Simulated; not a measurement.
# InAg2Li, a composed functional: a self-consistent calculation at fixed positions

Program: an electronic-structure code (development build), plane waves with its own PAW datasets. The cell is a known structure type with other elements put in, at an estimated volume. It was generated, and needn't be a real material.

## Input

Lengths are in Å, energies in eV and positions fractional. Keys for the starting density, mixing and convergence are left out.

```yaml
crystal:
  lattice:
    - [0.0, 3.297653, 3.297653]
    - [3.297653, 0.0, 3.297653]
    - [3.297653, 3.297653, 0.0]
  atoms:
    - { symbol: In, position: [0.0, 0.0, 0.0] }
    - { symbol: Ag, position: [0.25, 0.25, 0.25] }
    - { symbol: Ag, position: [0.75, 0.75, 0.75] }
    - { symbol: Li, position: [0.5, 0.5, 0.5] }
kpoints:
  mp_grid: { grid: [5, 5, 5], shift: [0.0, 0.0, 0.0] }
magnetization:
  spin_polarized: false
scf:
  occupations: { method: fermi_dirac }
  lower_state_search: "off"
hamiltonian:
  pseudopotentials: { kind: paw }
  xc: { exchange: r2scan, correlation: pbe }
basis:
  ecutwfc: 500
```

## Result

- Free energy: -21024.6156 eV per cell, -5256.1539 eV per atom (its zero depends on the PAW datasets)
- Energy extrapolated to zero smearing: -21024.5922 eV per cell
- Valence electrons: 54
- k-points at the start of the run: 10
- Spin: not polarised

Electrons near each atom are the smooth valence density's integral over a sphere (radii in Å: In 1.40, Ag 1.40, Li 1.40). The spheres may overlap, only waves up to 11 Å⁻¹ are summed, and the values aren't ionic charges.

| Atom | Electrons |
|---|---|
| In 1 | 11.52 |
| Ag 2 | 18.09 |
| Ag 3 | 18.09 |
| Li 4 | 2.70 |

Long-wave Fourier components of the smooth valence density, as its integral over the cell times exp(-iG·r), in electrons:

| h k l | d, Å | Re | Im |
|---|---|---|---|
| 0 0 1 | 3.808 | 6.94 | 0.00 |
| 0 1 0 | 3.808 | 6.94 | 0.00 |
| 1 0 0 | 3.808 | 6.94 | 0.00 |
| 1 1 1 | 3.808 | 6.94 | 0.00 |
| 0 1 1 | 3.298 | -16.8 | 0.00 |
| 1 0 1 | 3.298 | -16.8 | 0.00 |
| 1 1 0 | 3.298 | -16.8 | 0.00 |
| 0 1 -1 | 2.332 | 27.5 | 0.00 |
| 1 0 -1 | 2.332 | 27.5 | 0.00 |
| 1 1 2 | 2.332 | 27.5 | 0.00 |
| 1 2 1 | 2.332 | 27.5 | 0.00 |
| 1 -1 0 | 2.332 | 27.5 | 0.00 |
| 2 1 1 | 2.332 | 27.5 | 0.00 |
| 0 1 2 | 1.989 | 3.23 | 0.00 |

This state isn't known to be the ground state.
